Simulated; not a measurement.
# TlH2, r2SCAN: a self-consistent calculation at fixed positions

Program: an electronic-structure code (development build), plane waves with its own PAW datasets. The system is an isolated atom, molecule or cluster in a periodic box.

## Input

Lengths are in Å, energies in eV and positions fractional. Keys for the starting density, mixing and convergence are left out.

```yaml
crystal:
  lattice:
    - [13.427818, 0.0, 0.0]
    - [0.0, 13.427818, 0.0]
    - [0.0, 0.0, 13.427818]
  atoms:
    - { symbol: Tl, position: [0.5, 0.5, 0.5] }
    - { symbol: H, position: [0.5, 0.5, 0.633803537] }
    - { symbol: H, position: [0.5, 0.5, 0.366196463] }
kpoints:
  mp_grid: { grid: [1, 1, 1], shift: [0.0, 0.0, 0.0] }
magnetization:
  spin_polarized: true
scf:
  occupations: { method: fermi_dirac }
hamiltonian:
  pseudopotentials: { kind: paw }
  xc: r2scan
basis:
  ecutwfc: 500
```

## Result

- Free energy: -11486.6099 eV per cell, -3828.8700 eV per atom (its zero depends on the PAW datasets)
- Energy extrapolated to zero smearing: -11486.5843 eV per cell
- Valence electrons: 15
- k-points at the start of the run: 1 (the crystal's symmetry wasn't imposed)
- Spin: collinear, with every site's spin moment under 0.01 μB

Electrons near each atom are the smooth valence density's integral over a sphere (radii in Å: Tl 1.40, H 0.66). The spheres may overlap, only waves up to 11 Å⁻¹ are summed, and the values aren't ionic charges.

| Atom | Electrons |
|---|---|
| Tl 1 | 11.30 |
| H 2 | 0.57 |
| H 3 | 0.57 |

Long-wave Fourier components of the smooth valence density, as its integral over the cell times exp(-iG·r), in electrons:

| h k l | d, Å | Re | Im |
|---|---|---|---|
| 0 0 1 | 13.428 | -13.8 | 0.00 |
| 0 1 0 | 13.428 | -14.4 | 0.00 |
| 1 0 0 | 13.428 | -14.4 | 0.00 |
| 0 1 1 | 9.495 | 13.3 | 0.00 |
| 0 1 -1 | 9.495 | 13.3 | 0.00 |
| 1 0 1 | 9.495 | 13.3 | 0.00 |
| 1 0 -1 | 9.495 | 13.3 | 0.00 |
| 1 1 0 | 9.495 | 14.1 | 0.00 |
| 1 -1 0 | 9.495 | 13.8 | 0.00 |
| 1 1 1 | 7.753 | -13.0 | 0.00 |
| 1 1 -1 | 7.753 | -13.0 | 0.00 |
| 1 -1 1 | 7.753 | -12.7 | 0.00 |
| 1 -1 -1 | 7.753 | -12.7 | 0.00 |
| 0 0 2 | 6.714 | 11.0 | 0.00 |

This state isn't known to be the ground state.
